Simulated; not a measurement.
# Ba4Sb4Zn2, BLYP: a self-consistent calculation at fixed positions

Program: an electronic-structure code (development build), plane waves with its own PAW datasets. The cell is disordered. It was generated, and needn't be a real material.

## Input

Lengths are in Å, energies in eV and positions fractional. Keys for the starting density, mixing and convergence are left out.

```yaml
crystal:
  lattice:
    - [6.486895, 0.208214, -0.124419]
    - [-0.025927, 7.324545, -1.182601]
    - [-0.000342, -0.156874, 8.030949]
  atoms:
    - { symbol: Ba, position: [0.311522, 0.75572, 0.721889] }
    - { symbol: Ba, position: [0.466259, 0.602453, 0.184625] }
    - { symbol: Ba, position: [0.807126, 0.974948, 0.555941] }
    - { symbol: Ba, position: [0.298238, 0.224084, 0.439712] }
    - { symbol: Sb, position: [0.075715, 0.100569, 0.012238] }
    - { symbol: Sb, position: [0.643001, 0.977057, 0.029998] }
    - { symbol: Sb, position: [0.028725, 0.394916, 0.806343] }
    - { symbol: Sb, position: [0.741344, 0.510992, 0.5487] }
    - { symbol: Zn, position: [0.949366, 0.440158, 0.228922] }
    - { symbol: Zn, position: [0.990104, 0.791723, 0.166647] }
kpoints:
  mp_grid: { grid: [3, 3, 3], shift: [0.5, 0.5, 0.5] }
magnetization:
  spin_polarized: false
scf:
  occupations: { method: fermi_dirac, width: 0.1466 }
  lower_state_search: "off"
hamiltonian:
  pseudopotentials: { kind: paw }
  xc: blyp
basis:
  ecutwfc: 420
```

## Result

- Free energy: -56539.2122 eV per cell, -5653.9212 eV per atom (its zero depends on the PAW datasets)
- Energy extrapolated to zero smearing: -56538.9962 eV per cell
- Valence electrons: 124
- k-points at the start of the run: 14
- Spin: not polarised

Electrons near each atom are the smooth valence density's integral over a sphere (radii in Å: Ba 1.40, Sb 1.40, Zn 1.40). The spheres may overlap, only waves up to 11 Å⁻¹ are summed, and the values aren't ionic charges.

| Atom | Electrons |
|---|---|
| Ba 1 | 7.40 |
| Ba 2 | 7.35 |
| Ba 3 | 7.37 |
| Ba 4 | 7.37 |
| Sb 5 | 13.09 |
| Sb 6 | 13.10 |
| Sb 7 | 13.12 |
| Sb 8 | 13.16 |
| Zn 9 | 11.08 |
| Zn 10 | 11.10 |

Long-wave Fourier components of the smooth valence density, as its integral over the cell times exp(-iG·r), in electrons:

| h k l | d, Å | Re | Im |
|---|---|---|---|
| 0 0 1 | 7.902 | 12.4 | -7.20 |
| 0 1 0 | 7.297 | -4.31 | -0.52 |
| 1 0 0 | 6.488 | 27.3 | 10.5 |
| 0 1 -1 | 5.912 | 15.7 | 2.96 |
| 1 0 -1 | 5.050 | 8.40 | -4.90 |
| 1 0 1 | 4.979 | 15.9 | -9.56 |
| 0 1 1 | 4.940 | 27.0 | -0.78 |
| 1 1 0 | 4.918 | -13.9 | -14.9 |
| 1 -1 0 | 4.782 | -1.02 | 9.31 |
| 1 1 -1 | 4.445 | -11.1 | 3.90 |
| 1 -1 1 | 4.298 | -14.0 | 10.9 |
| 0 0 2 | 3.951 | 6.51 | -20.9 |
| 1 1 1 | 3.950 | 7.85 | 4.76 |
| 1 -1 -1 | 3.912 | 7.69 | 26.2 |

This state isn't known to be the ground state.
